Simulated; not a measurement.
# Si2Ru3La, a composed functional: a self-consistent calculation at fixed positions

Program: an electronic-structure code (development build), plane waves with its own PAW datasets. The cell is a known structure type with other elements put in, then strained and with its atoms displaced. It was generated, and needn't be a real material.

## Input

Lengths are in Å, energies in eV and positions fractional. Keys for the starting density, mixing and convergence are left out.

```yaml
crystal:
  lattice:
    - [2.942478, 5.217978, 0.006235]
    - [-3.015389, 5.260073, 0.04114]
    - [-0.01872, 0.014669, 3.172041]
  atoms:
    - { symbol: Si, position: [0.342842, 0.332709, 0.024333] }
    - { symbol: Si, position: [0.671496, 0.674959, 0.0021] }
    - { symbol: Ru, position: [0.489303, 0.496062, 0.537967] }
    - { symbol: Ru, position: [0.514537, 0.99197, 0.506726] }
    - { symbol: Ru, position: [0.01419, 0.491132, 0.498865] }
    - { symbol: La, position: [0.010829, 0.986314, 0.020894] }
kpoints:
  mp_grid: { grid: [4, 4, 6], shift: [0.5, 0.5, 0.0] }
magnetization:
  spin_polarized: false
scf:
  occupations: { method: fermi_dirac }
  lower_state_search: "off"
hamiltonian:
  pseudopotentials: { kind: paw }
  xc: { exchange: r2scan, correlation: pbe }
basis:
  ecutwfc: 500
```

## Result

- Free energy: -25215.9222 eV per cell, -4202.6537 eV per atom (its zero depends on the PAW datasets)
- Energy extrapolated to zero smearing: -25215.8869 eV per cell
- Valence electrons: 67
- k-points at the start of the run: 48
- Spin: not polarised

Electrons near each atom are the smooth valence density's integral over a sphere (radii in Å: Si 1.40, Ru 1.40, La 1.40). The spheres may overlap, only waves up to 11 Å⁻¹ are summed, and the values aren't ionic charges.

| Atom | Electrons |
|---|---|
| Si 1 | 4.54 |
| Si 2 | 4.26 |
| Ru 3 | 15.49 |
| Ru 4 | 15.53 |
| Ru 5 | 15.51 |
| La 6 | 8.22 |

Long-wave Fourier components of the smooth valence density, as its integral over the cell times exp(-iG·r), in electrons:

| h k l | d, Å | Re | Im |
|---|---|---|---|
| 1 1 0 | 5.239 | -8.66 | 2.59 |
| 0 1 0 | 5.210 | -8.45 | 0.31 |
| 1 0 0 | 5.148 | -8.57 | -1.27 |
| 0 0 1 | 3.172 | -23.4 | 1.98 |
| 1 2 0 | 3.031 | -3.71 | -0.87 |
| 2 1 0 | 2.995 | -3.70 | -2.09 |
| 1 -1 0 | 2.979 | -3.66 | 2.56 |
| 0 1 1 | 2.727 | 11.0 | -1.47 |
| 1 1 1 | 2.724 | 11.5 | 0.09 |
| 1 0 -1 | 2.707 | 10.9 | 3.26 |
| 1 1 -1 | 2.702 | 11.5 | -2.75 |
| 1 0 1 | 2.694 | 10.8 | -2.48 |
| 0 1 -1 | 2.692 | 10.9 | 2.53 |
| 2 2 0 | 2.619 | 27.3 | 0.55 |

This state isn't known to be the ground state.
